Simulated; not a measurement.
# Cd2Cs2Y2Se6, r2SCAN: a self-consistent calculation at fixed positions

Program: an electronic-structure code (development build), plane waves with its own PAW datasets. The cell is a known structure type with other elements put in, at an estimated volume. It was generated, and needn't be a real material.

## Input

Lengths are in Å, energies in eV and positions fractional. Keys for the starting density, mixing and convergence are left out.

```yaml
crystal:
  lattice:
    - [4.181614, 0.0, 0.0]
    - [2.090807, -7.84263, 0.0]
    - [0.0, 0.0, -10.890258]
  atoms:
    - { symbol: Cd, position: [0.45284, 0.09432, 0.75] }
    - { symbol: Cd, position: [0.54716, 0.90568, 0.25] }
    - { symbol: Cs, position: [0.74367, 0.51266, 0.75] }
    - { symbol: Cs, position: [0.25633, 0.48734, 0.25] }
    - { symbol: "Y", position: [0.0, 0.0, 0.0] }
    - { symbol: "Y", position: [0.0, 0.0, 0.5] }
    - { symbol: Se, position: [0.3784, 0.2432, 0.95839] }
    - { symbol: Se, position: [0.6216, 0.7568, 0.45839] }
    - { symbol: Se, position: [0.6216, 0.7568, 0.04161] }
    - { symbol: Se, position: [0.3784, 0.2432, 0.54161] }
    - { symbol: Se, position: [0.06009, 0.87982, 0.75] }
    - { symbol: Se, position: [0.93991, 0.12018, 0.25] }
kpoints:
  mp_grid: { grid: [5, 3, 2], shift: [0.0, 0.5, 0.5] }
magnetization:
  spin_polarized: false
scf:
  occupations: { method: gaussian, width: 0.0701 }
  lower_state_search: "off"
hamiltonian:
  pseudopotentials: { kind: paw }
  xc: r2scan
basis:
  ecutwfc: 500
```

## Result

- Free energy: -68515.6049 eV per cell, -5709.6337 eV per atom (its zero depends on the PAW datasets)
- Energy extrapolated to zero smearing: -68515.6049 eV per cell
- Valence electrons: 176
- k-points at the start of the run: 8
- Spin: not polarised

Electrons near each atom are the smooth valence density's integral over a sphere (radii in Å: Cd 1.40, Cs 1.40, Y 1.40, Se 1.40). The spheres may overlap, only waves up to 11 Å⁻¹ are summed, and the values aren't ionic charges.

| Atom | Electrons |
|---|---|
| Cd 1 | 18.88 |
| Cd 2 | 18.88 |
| Cs 3 | 6.69 |
| Cs 4 | 6.69 |
| Y 5 | 8.77 |
| Y 6 | 8.77 |
| Se 7 | 15.13 |
| Se 8 | 15.13 |
| Se 9 | 15.13 |
| Se 10 | 15.13 |
| Se 11 | 15.17 |
| Se 12 | 15.17 |

Long-wave Fourier components of the smooth valence density, as its integral over the cell times exp(-iG·r), in electrons:

| h k l | d, Å | Re | Im |
|---|---|---|---|
| 0 1 0 | 7.843 | 59.6 | 0.00 |
| 0 1 1 | 6.364 | 14.1 | 0.00 |
| 0 1 -1 | 6.364 | -14.1 | 0.00 |
| 0 0 2 | 5.445 | -9.56 | 0.00 |
| 0 1 2 | 4.473 | -19.4 | 0.00 |
| 0 1 -2 | 4.473 | -19.4 | 0.00 |
| 1 0 0 | 4.040 | -30.1 | 0.00 |
| 1 1 0 | 4.040 | -30.1 | 0.00 |
| 0 2 0 | 3.921 | -14.9 | 0.00 |
| 1 0 1 | 3.788 | 18.4 | 0.00 |
| 1 0 -1 | 3.788 | -18.4 | 0.00 |
| 1 1 1 | 3.788 | -18.4 | 0.00 |
| 1 1 -1 | 3.788 | 18.4 | 0.00 |
| 0 2 1 | 3.689 | 5.77 | 0.00 |

This state isn't known to be the ground state.
